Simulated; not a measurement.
# YSb, r2SCAN: a self-consistent calculation at fixed positions

Program: an electronic-structure code (development build), plane waves with its own PAW datasets. The cell is a known structure type with other elements put in, then strained and with its atoms displaced. It was generated, and needn't be a real material.

## Input

Lengths are in Å, energies in eV and positions fractional. Keys for the starting density, mixing and convergence are left out.

```yaml
crystal:
  lattice:
    - [0.027913, 3.081434, 3.051364]
    - [3.166416, -0.017166, 3.096444]
    - [3.21215, 3.172247, -0.0629]
  atoms:
    - { symbol: "Y", position: [0.957549, 0.925908, 0.039117] }
    - { symbol: Sb, position: [0.484065, 0.505474, 0.496046] }
kpoints:
  mp_grid: { grid: [5, 5, 5], shift: [0.5, 0.5, 0.0] }
magnetization:
  spin_polarized: false
scf:
  occupations: { method: fermi_dirac }
  lower_state_search: "off"
hamiltonian:
  pseudopotentials: { kind: paw }
  xc: r2scan
basis:
  ecutwfc: 500
```

## Result

- Free energy: -10361.3249 eV per cell, -5180.6624 eV per atom (its zero depends on the PAW datasets)
- Energy extrapolated to zero smearing: -10361.3225 eV per cell
- Valence electrons: 26
- k-points at the start of the run: 63
- Spin: not polarised

Electrons near each atom are the smooth valence density's integral over a sphere (radii in Å: Y 1.40, Sb 1.40). The spheres may overlap, only waves up to 11 Å⁻¹ are summed, and the values aren't ionic charges.

| Atom | Electrons |
|---|---|
| Y 1 | 8.78 |
| Sb 2 | 13.35 |

Long-wave Fourier components of the smooth valence density, as its integral over the cell times exp(-iG·r), in electrons:

| h k l | d, Å | Re | Im |
|---|---|---|---|
| 0 0 1 | 3.701 | -4.30 | -1.83 |
| 0 1 0 | 3.631 | -4.74 | 3.21 |
| 1 1 1 | 3.602 | -4.74 | 2.01 |
| 1 0 0 | 3.560 | -4.20 | 0.62 |
| 0 1 1 | 3.175 | 14.8 | 1.11 |
| 1 0 1 | 3.133 | 14.6 | 1.27 |
| 1 1 0 | 3.104 | 13.1 | 4.15 |
| 1 1 2 | 2.256 | 10.1 | 1.62 |
| 0 1 -1 | 2.244 | 9.27 | 1.89 |
| 1 0 -1 | 2.225 | 9.55 | 2.17 |
| 1 2 1 | 2.214 | 8.52 | 3.17 |
| 1 -1 0 | 2.205 | 9.81 | 0.19 |
| 2 1 1 | 2.168 | 8.67 | 3.46 |
| 0 1 2 | 1.929 | -2.82 | -0.20 |

This state isn't known to be the ground state.
